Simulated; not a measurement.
# Pd2Si2Tm, r2SCAN: a self-consistent calculation at fixed positions

Program: an electronic-structure code (development build), plane waves with its own PAW datasets. The cell is a known structure type with other elements put in, at an estimated volume. It was generated, and needn't be a real material.

## Input

Lengths are in Å, energies in eV and positions fractional. Keys for the starting density, mixing and convergence are left out.

```yaml
crystal:
  lattice:
    - [0.0, 4.073027, 0.0]
    - [4.073027, 0.0, 0.0]
    - [2.036514, 2.036514, -4.905762]
  atoms:
    - { symbol: Pd, position: [0.75, 0.25, 0.5] }
    - { symbol: Pd, position: [0.25, 0.75, 0.5] }
    - { symbol: Si, position: [0.375, 0.375, 0.25] }
    - { symbol: Si, position: [0.625, 0.625, 0.75] }
    - { symbol: Tm, position: [0.0, 0.0, 0.0] }
kpoints:
  mp_grid: { grid: [5, 5, 4], shift: [0.0, 0.0, 0.5] }
magnetization:
  spin_polarized: false
scf:
  occupations: { method: fermi_dirac }
  lower_state_search: standard
hamiltonian:
  pseudopotentials: { kind: paw }
  xc: r2scan
basis:
  ecutwfc: 500
```

## Result

- Free energy: -28175.9394 eV per cell, -5635.1879 eV per atom (its zero depends on the PAW datasets)
- Energy extrapolated to zero smearing: -28175.7621 eV per cell
- Valence electrons: 67
- k-points at the start of the run: 50 (the crystal's symmetry wasn't imposed)
- Spin: not polarised

Electrons near each atom are the smooth valence density's integral over a sphere (radii in Å: Pd 1.40, Si 1.40, Tm 1.40). The spheres may overlap, only waves up to 11 Å⁻¹ are summed, and the values aren't ionic charges.

| Atom | Electrons |
|---|---|
| Pd 1 | 17.76 |
| Pd 2 | 17.76 |
| Si 3 | 3.89 |
| Si 4 | 3.89 |
| Tm 5 | 20.85 |

Long-wave Fourier components of the smooth valence density, as its integral over the cell times exp(-iG·r), in electrons:

| h k l | d, Å | Re | Im |
|---|---|---|---|
| 0 0 1 | 4.906 | -10.8 | 0.00 |
| 0 1 1 | 3.762 | 15.1 | 0.00 |
| 1 0 1 | 3.762 | 15.1 | 0.00 |
| 0 1 0 | 3.762 | 15.1 | 0.00 |
| 1 0 0 | 3.762 | 15.1 | 0.00 |
| 1 -1 0 | 2.880 | -5.32 | 0.00 |
| 1 1 1 | 2.880 | -5.32 | 0.00 |
| 0 1 2 | 2.550 | 15.0 | 0.00 |
| 1 0 2 | 2.550 | 15.0 | 0.00 |
| 0 1 -1 | 2.550 | 15.0 | 0.00 |
| 1 0 -1 | 2.550 | 15.0 | 0.00 |
| 1 1 2 | 2.484 | 33.5 | 0.00 |
| 1 -1 1 | 2.484 | 33.5 | 0.00 |
| 1 -1 -1 | 2.484 | 33.5 | 0.00 |

This state isn't known to be the ground state.
